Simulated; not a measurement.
# FeO6Tl2K, r2SCAN +U: a self-consistent calculation at fixed positions

Program: an electronic-structure code (development build), plane waves with its own PAW datasets. The cell is a known structure type with other elements put in, then strained and with its atoms displaced. It was generated, and needn't be a real material.

## Input

Lengths are in Å, energies in eV and positions fractional. Keys for the starting density, mixing and convergence are left out.

```yaml
crystal:
  lattice:
    - [-0.010484, 4.117405, 4.074077]
    - [4.093281, 0.013603, 4.04999]
    - [4.099585, 4.099621, 0.0073]
  atoms:
    - { symbol: Fe, position: [0.981149, 0.996717, 0.025191], spin: 4.0 }
    - { symbol: O, position: [0.729405, 0.235519, 0.232757] }
    - { symbol: O, position: [0.172275, 0.772049, 0.231203] }
    - { symbol: O, position: [0.219536, 0.815776, 0.73963] }
    - { symbol: O, position: [0.748725, 0.255298, 0.765864] }
    - { symbol: O, position: [0.230133, 0.15458, 0.813352] }
    - { symbol: O, position: [0.775418, 0.773201, 0.206809] }
    - { symbol: Tl, position: [0.258921, 0.218476, 0.231408] }
    - { symbol: Tl, position: [0.767252, 0.761571, 0.752638] }
    - { symbol: K, position: [0.48267, 0.492255, 0.529201] }
kpoints:
  mp_grid: { grid: [4, 4, 4], shift: [0.5, 0.5, 0.0] }
magnetization:
  spin_polarized: true
scf:
  occupations: { method: fermi_dirac, width: 0.028 }
hamiltonian:
  pseudopotentials: { kind: paw }
  xc: r2scan
  hubbard:
    projectors: atomic
    sites: [{ species: Fe, l: d, u_eff: 2.04 }]
    double_counting: amf
basis:
  ecutwfc: 500
```

## Result

- Free energy: -32346.0197 eV per cell, -3234.6020 eV per atom (its zero depends on the PAW datasets)
- Energy extrapolated to zero smearing: -32346.0171 eV per cell
- Valence electrons: 87
- k-points at the start of the run: 32
- Spin: collinear
- Total spin moment of the cell: about 3.2 μB

Electrons near each atom are the smooth valence density's integral over a sphere (radii in Å: Fe 1.40, O 0.95, Tl 1.40, K 1.40). The spheres may overlap, only waves up to 11 Å⁻¹ are summed, and the values aren't ionic charges. The spin moments are the program's own, from other spheres that don't overlap.

| Atom | Electrons | Spin moment, μB |
|---|---|---|
| Fe 1 | 18.49 | 1.80 |
| O 2 | 5.53 | -0.33 |
| O 3 | 5.65 | 0.47 |
| O 4 | 5.48 | 0.54 |
| O 5 | 5.49 | -0.57 |
| O 6 | 5.64 | 0.43 |
| O 7 | 5.59 | 0.42 |
| Tl 8 | 11.04 | -0.06 |
| Tl 9 | 11.03 | -0.04 |
| K 10 | 8.35 | 0.00 |

Eigenvalues of the Hubbard occupation matrices (spin up; spin down):

- Fe 1 3d: 0.65 0.66 0.97 0.98 0.98; 0.39 0.43 0.46 0.60 0.63

Long-wave Fourier components of the smooth valence density, as its integral over the cell times exp(-iG·r), in electrons:

| h k l | d, Å | Re | Im |
|---|---|---|---|
| 1 0 0 | 4.740 | 11.3 | 1.54 |
| 1 1 1 | 4.723 | 9.72 | 0.86 |
| 0 0 1 | 4.712 | 12.7 | -1.01 |
| 0 1 0 | 4.702 | 16.1 | 0.45 |
| 0 1 1 | 4.102 | 12.3 | -2.97 |
| 1 0 1 | 4.102 | 12.2 | -1.18 |
| 1 1 0 | 4.058 | 12.7 | 2.88 |
| 1 -1 0 | 2.902 | 21.4 | -7.93 |
| 1 1 2 | 2.899 | 20.8 | -4.07 |
| 2 1 1 | 2.896 | 21.8 | -1.19 |
| 1 0 -1 | 2.891 | 20.4 | 3.72 |
| 1 2 1 | 2.879 | 21.9 | -0.11 |
| 0 1 -1 | 2.874 | 22.0 | 0.08 |
| 2 0 1 | 2.478 | 0.56 | -1.02 |

This state isn't known to be the ground state.
